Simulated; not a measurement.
# F7Ca3Cu2, r2SCAN: a self-consistent calculation at fixed positions

Program: an electronic-structure code (development build), plane waves with its own PAW datasets. The cell is a known structure type with other elements put in, at an estimated volume. It was generated, and needn't be a real material.

## Input

Lengths are in Å, energies in eV and positions fractional. Keys for the starting density, mixing and convergence are left out.

```yaml
crystal:
  lattice:
    - [0.0, 3.89924257, 0.0]
    - [3.89924257, 0.0, 0.0]
    - [1.94962079, 1.94962079, -9.62613751]
  atoms:
    - { symbol: F, position: [0.1898, 0.1898, 0.6204] }
    - { symbol: F, position: [0.8102, 0.8102, 0.3796] }
    - { symbol: Ca, position: [0.3171, 0.3171, 0.3658] }
    - { symbol: Ca, position: [0.6829, 0.6829, 0.6342] }
    - { symbol: Ca, position: [0.5, 0.5, 0.0] }
    - { symbol: F, position: [0.0942, 0.5942, 0.8116] }
    - { symbol: F, position: [0.5942, 0.0942, 0.8116] }
    - { symbol: F, position: [0.9058, 0.4058, 0.1884] }
    - { symbol: F, position: [0.4058, 0.9058, 0.1884] }
    - { symbol: F, position: [0.0, 0.0, 0.0] }
    - { symbol: Cu, position: [0.0959, 0.0959, 0.8082] }
    - { symbol: Cu, position: [0.9041, 0.9041, 0.1918] }
kpoints:
  mp_grid: { grid: [5, 5, 2], shift: [0.5, 0.5, 0.0] }
magnetization:
  spin_polarized: false
scf:
  occupations: { method: fermi_dirac }
  lower_state_search: "off"
hamiltonian:
  pseudopotentials: { kind: paw }
  xc: r2scan
basis:
  ecutwfc: 500
```

## Result

- Free energy: -24403.2320 eV per cell, -2033.6027 eV per atom (its zero depends on the PAW datasets)
- Energy extrapolated to zero smearing: -24403.1620 eV per cell
- Valence electrons: 117
- k-points at the start of the run: 18
- Spin: not polarised

Electrons near each atom are the smooth valence density's integral over a sphere (radii in Å: F 0.96, Ca 1.40, Cu 1.40). The spheres may overlap, only waves up to 11 Å⁻¹ are summed, and the values aren't ionic charges.

| Atom | Electrons |
|---|---|
| F 1 | 6.78 |
| F 2 | 6.78 |
| Ca 3 | 8.38 |
| Ca 4 | 8.38 |
| Ca 5 | 8.30 |
| F 6 | 6.80 |
| F 7 | 6.80 |
| F 8 | 6.80 |
| F 9 | 6.80 |
| F 10 | 6.84 |
| Cu 11 | 20.11 |
| Cu 12 | 20.11 |

Long-wave Fourier components of the smooth valence density, as its integral over the cell times exp(-iG·r), in electrons:

| h k l | d, Å | Re | Im |
|---|---|---|---|
| 0 0 1 | 9.626 | 17.3 | 0.00 |
| 0 0 2 | 4.813 | -30.6 | 0.00 |
| 0 1 1 | 3.822 | 24.9 | 0.00 |
| 1 0 1 | 3.822 | 24.9 | 0.00 |
| 0 1 0 | 3.822 | 24.9 | 0.00 |
| 1 0 0 | 3.822 | 24.9 | 0.00 |
| 0 1 2 | 3.332 | -6.36 | 0.00 |
| 0 1 -1 | 3.332 | -6.36 | 0.00 |
| 1 0 2 | 3.332 | -6.36 | 0.00 |
| 1 0 -1 | 3.332 | -6.36 | 0.00 |
| 0 0 3 | 3.209 | -19.4 | 0.00 |
| 1 1 1 | 2.757 | 38.5 | 0.00 |
| 1 -1 0 | 2.757 | 38.5 | 0.00 |
| 0 1 3 | 2.740 | -26.8 | 0.00 |

This state isn't known to be the ground state.
